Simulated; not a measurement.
# Mn2Ge2O6, PBE: a self-consistent calculation at fixed positions

Program: an electronic-structure code (development build), plane waves with its own PAW datasets. The cell is a known structure type with other elements put in, then strained and with its atoms displaced. It was generated, and needn't be a real material.

## Input

Lengths are in Å, energies in eV and positions fractional. Keys for the starting density, mixing and convergence are left out.

```yaml
crystal:
  lattice:
    - [-0.005689, -2.769037, 4.079175]
    - [2.531756, -1.571039, -4.088302]
    - [3.139556, 1.504691, 4.035436]
  atoms:
    - { symbol: Mn, position: [0.618485, 0.328672, 0.096795] }
    - { symbol: Mn, position: [0.372875, 0.636421, 0.900661] }
    - { symbol: Ge, position: [0.824417, 0.153296, 0.454664] }
    - { symbol: Ge, position: [0.165185, 0.84864, 0.540744] }
    - { symbol: O, position: [0.042925, 0.537231, 0.731135] }
    - { symbol: O, position: [0.463953, 0.225999, 0.711499] }
    - { symbol: O, position: [0.747861, 0.917406, 0.735562] }
    - { symbol: O, position: [0.925986, 0.431651, 0.263012] }
    - { symbol: O, position: [0.56521, 0.782841, 0.258471] }
    - { symbol: O, position: [0.228673, 0.022664, 0.250865] }
kpoints:
  mp_grid: { grid: [5, 4, 4], shift: [0.5, 0.0, 0.5] }
magnetization:
  spin_polarized: false
scf:
  occupations: { method: fermi_dirac }
  lower_state_search: "off"
hamiltonian:
  pseudopotentials: { kind: paw }
  xc: pbe
basis:
  ecutwfc: 420
```

## Result

- Free energy: -19787.2955 eV per cell, -1978.7295 eV per atom (its zero depends on the PAW datasets)
- Energy extrapolated to zero smearing: -19787.1260 eV per cell
- Valence electrons: 94
- k-points at the start of the run: 40
- Spin: not polarised

Electrons near each atom are the smooth valence density's integral over a sphere (radii in Å: Mn 1.40, Ge 1.40, O 0.95). The spheres may overlap, only waves up to 11 Å⁻¹ are summed, and the values aren't ionic charges.

| Atom | Electrons |
|---|---|
| Mn 1 | 15.03 |
| Mn 2 | 15.13 |
| Ge 3 | 14.46 |
| Ge 4 | 14.04 |
| O 5 | 5.72 |
| O 6 | 5.81 |
| O 7 | 5.78 |
| O 8 | 5.79 |
| O 9 | 5.73 |
| O 10 | 5.77 |

Long-wave Fourier components of the smooth valence density, as its integral over the cell times exp(-iG·r), in electrons:

| h k l | d, Å | Re | Im |
|---|---|---|---|
| 0 0 1 | 4.590 | -4.78 | -0.37 |
| 0 1 0 | 4.282 | 0.73 | -0.75 |
| 1 -1 1 | 4.070 | -1.52 | 3.04 |
| 1 0 0 | 4.035 | -6.27 | 1.77 |
| 1 -1 0 | 3.722 | -17.9 | -0.55 |
| 1 0 1 | 3.712 | -11.8 | -1.20 |
| 0 1 -1 | 3.558 | -9.56 | 2.09 |
| 0 1 1 | 2.829 | -29.8 | -2.74 |
| 1 -1 2 | 2.640 | -31.3 | 0.20 |
| 1 0 -1 | 2.625 | -28.0 | -0.35 |
| 1 -2 1 | 2.522 | 25.2 | -0.57 |
| 1 1 0 | 2.502 | 23.4 | 1.69 |
| 2 -1 1 | 2.465 | 23.1 | 0.67 |
| 1 0 2 | 2.366 | 5.79 | -0.07 |

This state isn't known to be the ground state.
